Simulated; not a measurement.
# Cs2W4H6, a composed functional: a self-consistent calculation at fixed positions

Program: an electronic-structure code (development build), plane waves with its own PAW datasets. The cell is a known structure type with other elements put in, at an estimated volume. It was generated, and needn't be a real material.

## Input

Lengths are in Å, energies in eV and positions fractional. Keys for the starting density, mixing and convergence are left out.

```yaml
crystal:
  lattice:
    - [0.0, 4.722866, 0.0]
    - [4.722866, 0.0, 0.0]
    - [2.361433, 2.361433, -8.336254]
  atoms:
    - { symbol: Cs, position: [0.875, 0.125, 0.75] }
    - { symbol: Cs, position: [0.125, 0.875, 0.25] }
    - { symbol: W, position: [0.706, 0.456, 0.088] }
    - { symbol: W, position: [0.456, 0.706, 0.588] }
    - { symbol: W, position: [0.294, 0.544, 0.912] }
    - { symbol: W, position: [0.544, 0.294, 0.412] }
    - { symbol: H, position: [0.625, 0.375, 0.25] }
    - { symbol: H, position: [0.375, 0.625, 0.75] }
    - { symbol: H, position: [0.5, 0.5, 0.0] }
    - { symbol: H, position: [0.5, 0.0, 0.5] }
    - { symbol: H, position: [0.0, 0.5, 0.0] }
    - { symbol: H, position: [0.5, 0.5, 0.5] }
kpoints:
  mp_grid: { grid: [4, 4, 2], shift: [0.0, 0.0, 0.0] }
magnetization:
  spin_polarized: false
scf:
  occupations: { method: fermi_dirac, width: 0.0104 }
  lower_state_search: "off"
hamiltonian:
  pseudopotentials: { kind: paw }
  xc: { exchange: r2scan, correlation: pbesol }
basis:
  ecutwfc: 500
```

## Result

- Free energy: -53095.2489 eV per cell, -4424.6041 eV per atom (its zero depends on the PAW datasets)
- Energy extrapolated to zero smearing: -53095.2457 eV per cell
- Valence electrons: 80
- k-points at the start of the run: 14
- Spin: not polarised

Electrons near each atom are the smooth valence density's integral over a sphere (radii in Å: Cs 1.40, W 1.40, H 0.66). The spheres may overlap, only waves up to 11 Å⁻¹ are summed, and the values aren't ionic charges.

| Atom | Electrons |
|---|---|
| Cs 1 | 6.75 |
| Cs 2 | 6.75 |
| W 3 | 13.50 |
| W 4 | 13.50 |
| W 5 | 13.50 |
| W 6 | 13.50 |
| H 7 | 1.39 |
| H 8 | 1.39 |
| H 9 | 1.29 |
| H 10 | 1.29 |
| H 11 | 1.29 |
| H 12 | 1.29 |

Long-wave Fourier components of the smooth valence density, as its integral over the cell times exp(-iG·r), in electrons:

| h k l | d, Å | Re | Im |
|---|---|---|---|
| 0 1 0 | 4.544 | -20.9 | 0.00 |
| 0 1 1 | 4.544 | -20.9 | 0.00 |
| 1 0 0 | 4.544 | -20.9 | 0.00 |
| 1 0 1 | 4.544 | 20.9 | 0.00 |
| 0 0 2 | 4.168 | 9.49 | 0.00 |
| 0 1 2 | 3.599 | -5.06 | 0.00 |
| 0 1 -1 | 3.599 | -5.05 | 0.00 |
| 1 0 2 | 3.599 | -5.06 | 0.00 |
| 1 0 -1 | 3.599 | 5.05 | 0.00 |
| 1 1 0 | 3.100 | 23.9 | 0.00 |
| 1 1 2 | 3.100 | -23.9 | 0.00 |
| 1 -1 1 | 3.100 | -23.9 | 0.00 |
| 1 -1 -1 | 3.100 | 23.9 | 0.00 |
| 0 1 3 | 2.724 | -19.1 | 0.00 |

This state isn't known to be the ground state.
